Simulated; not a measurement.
# O2Pa2Br6, r2SCAN: a self-consistent calculation at fixed positions

Program: an electronic-structure code (development build), plane waves with its own PAW datasets. The cell is disordered. It was generated, and needn't be a real material.

## Input

Lengths are in Å, energies in eV and positions fractional. Keys for the starting density, mixing and convergence are left out.

```yaml
crystal:
  lattice:
    - [6.880707, 1.45399, 0.287847]
    - [-0.177559, 6.301386, 1.126242]
    - [-1.470586, -0.415904, 6.712296]
  atoms:
    - { symbol: O, position: [0.948794, 0.954539, 0.394435] }
    - { symbol: O, position: [0.992833, 0.64028, 0.576951] }
    - { symbol: Pa, position: [0.151452, 0.53727, 0.03657] }
    - { symbol: Pa, position: [0.412879, 0.94732, 0.329692] }
    - { symbol: Br, position: [0.465605, 0.416761, 0.508799] }
    - { symbol: Br, position: [0.167089, 0.000207, 0.721584] }
    - { symbol: Br, position: [0.937026, 0.085034, 0.026925] }
    - { symbol: Br, position: [0.509378, 0.173183, 0.893347] }
    - { symbol: Br, position: [0.664219, 0.74432, 0.813012] }
    - { symbol: Br, position: [0.775865, 0.503601, 0.299591] }
kpoints:
  mp_grid: { grid: [3, 3, 3], shift: [0.5, 0.0, 0.5] }
magnetization:
  spin_polarized: false
scf:
  occupations: { method: fermi_dirac }
  lower_state_search: "off"
hamiltonian:
  pseudopotentials: { kind: paw }
  xc: r2scan
basis:
  ecutwfc: 500
```

## Result

- Free energy: -45201.9568 eV per cell, -4520.1957 eV per atom (its zero depends on the PAW datasets)
- Energy extrapolated to zero smearing: -45201.7005 eV per cell
- Valence electrons: 80
- k-points at the start of the run: 14
- Spin: not polarised

Electrons near each atom are the smooth valence density's integral over a sphere (radii in Å: O 0.95, Pa 1.40, Br 1.40). The spheres may overlap, only waves up to 11 Å⁻¹ are summed, and the values aren't ionic charges.

| Atom | Electrons |
|---|---|
| O 1 | 5.23 |
| O 2 | 5.24 |
| Pa 3 | 9.39 |
| Pa 4 | 9.39 |
| Br 5 | 6.03 |
| Br 6 | 5.94 |
| Br 7 | 5.97 |
| Br 8 | 6.03 |
| Br 9 | 6.03 |
| Br 10 | 5.95 |

Long-wave Fourier components of the smooth valence density, as its integral over the cell times exp(-iG·r), in electrons:

| h k l | d, Å | Re | Im |
|---|---|---|---|
| 1 0 0 | 6.768 | 3.11 | -4.10 |
| 0 0 1 | 6.686 | -0.75 | -3.26 |
| 0 1 0 | 6.218 | 3.84 | 6.41 |
| 1 0 -1 | 5.345 | 2.63 | -1.60 |
| 1 1 0 | 5.148 | -3.74 | 3.55 |
| 0 1 1 | 4.956 | -1.84 | -5.65 |
| 1 0 1 | 4.328 | 2.75 | -2.26 |
| 0 1 -1 | 4.235 | -0.68 | -5.56 |
| 1 -1 0 | 4.164 | -0.06 | -8.53 |
| 1 1 -1 | 4.137 | 1.44 | 5.76 |
| 1 1 1 | 4.024 | -6.64 | 1.65 |
| 1 -1 -1 | 3.974 | -7.31 | 5.84 |
| 2 0 0 | 3.384 | 11.2 | 1.70 |
| 0 0 2 | 3.343 | 4.63 | 7.66 |

This state isn't known to be the ground state.
